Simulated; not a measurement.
# Be2Au2S4Cs2, PBE with spin-orbit coupling: a self-consistent calculation at fixed positions

Program: an electronic-structure code (development build), plane waves with its own PAW datasets. The cell is a known structure type with other elements put in, at an estimated volume. It was generated, and needn't be a real material.

## Input

Lengths are in Å, energies in eV and positions fractional. Keys for the starting density, mixing and convergence are left out.

```yaml
crystal:
  lattice:
    - [6.395492, 0.0, 0.0]
    - [3.197746, -6.82702, 0.0]
    - [0.0, 0.0, -5.86468]
  atoms:
    - { symbol: Be, position: [0.75, 0.0, 0.5] }
    - { symbol: Be, position: [0.25, 0.0, 0.5] }
    - { symbol: Au, position: [0.5, 0.0, 0.0] }
    - { symbol: Au, position: [0.0, 0.0, 0.0] }
    - { symbol: S, position: [0.6087, 0.7826, 0.7119] }
    - { symbol: S, position: [0.8913, 0.2174, 0.7119] }
    - { symbol: S, position: [0.3913, 0.2174, 0.2881] }
    - { symbol: S, position: [0.1087, 0.7826, 0.2881] }
    - { symbol: Cs, position: [0.25, 0.5, 0.7719] }
    - { symbol: Cs, position: [0.75, 0.5, 0.2281] }
kpoints:
  mp_grid: { grid: [3, 3, 3], shift: [0.0, 0.0, 0.0] }
magnetization:
  noncollinear: true
  spin_orbit: true
scf:
  occupations: { method: cold, width: 0.2696 }
hamiltonian:
  pseudopotentials: { kind: paw_fr }
  xc: pbe
basis:
  ecutwfc: 420
```

## Result

- Free energy: -41523.2818 eV per cell, -4152.3282 eV per atom (its zero depends on the PAW datasets)
- Energy extrapolated to zero smearing: -41523.2818 eV per cell
- Valence electrons: 84
- k-points at the start of the run: 8
- Spin: spinor wavefunctions, with every site's spin moment under 0.01 μB

Electrons near each atom are the smooth valence density's integral over a sphere (radii in Å: Be 1.31, Au 1.40, S 1.32, Cs 1.40). The spheres may overlap, only waves up to 11 Å⁻¹ are summed, and the values aren't ionic charges.

| Atom | Electrons |
|---|---|
| Be 1 | 1.26 |
| Be 2 | 1.26 |
| Au 3 | 18.05 |
| Au 4 | 18.05 |
| S 5 | 5.39 |
| S 6 | 5.39 |
| S 7 | 5.39 |
| S 8 | 5.39 |
| Cs 9 | 6.70 |
| Cs 10 | 6.70 |

Long-wave Fourier components of the smooth valence density, as its integral over the cell times exp(-iG·r), in electrons:

| h k l | d, Å | Re | Im |
|---|---|---|---|
| 0 1 0 | 6.827 | 27.5 | 0.00 |
| 0 0 1 | 5.865 | 27.6 | 0.00 |
| 0 1 1 | 4.449 | 26.0 | 0.00 |
| 0 1 -1 | 4.449 | 26.0 | 0.00 |
| 1 0 1 | 4.121 | -0.12 | 0.00 |
| 1 0 -1 | 4.121 | 0.12 | 0.00 |
| 1 1 1 | 4.121 | 0.12 | 0.00 |
| 1 1 -1 | 4.121 | -0.12 | 0.00 |
| 0 2 0 | 3.413 | 22.7 | 0.00 |
| 2 1 0 | 3.198 | 42.0 | 0.00 |
| 1 2 1 | 3.134 | 16.1 | 0.00 |
| 1 2 -1 | 3.134 | -16.1 | 0.00 |
| 1 -1 1 | 3.134 | -16.1 | 0.00 |
| 1 -1 -1 | 3.134 | 16.1 | 0.00 |

This state isn't known to be the ground state.
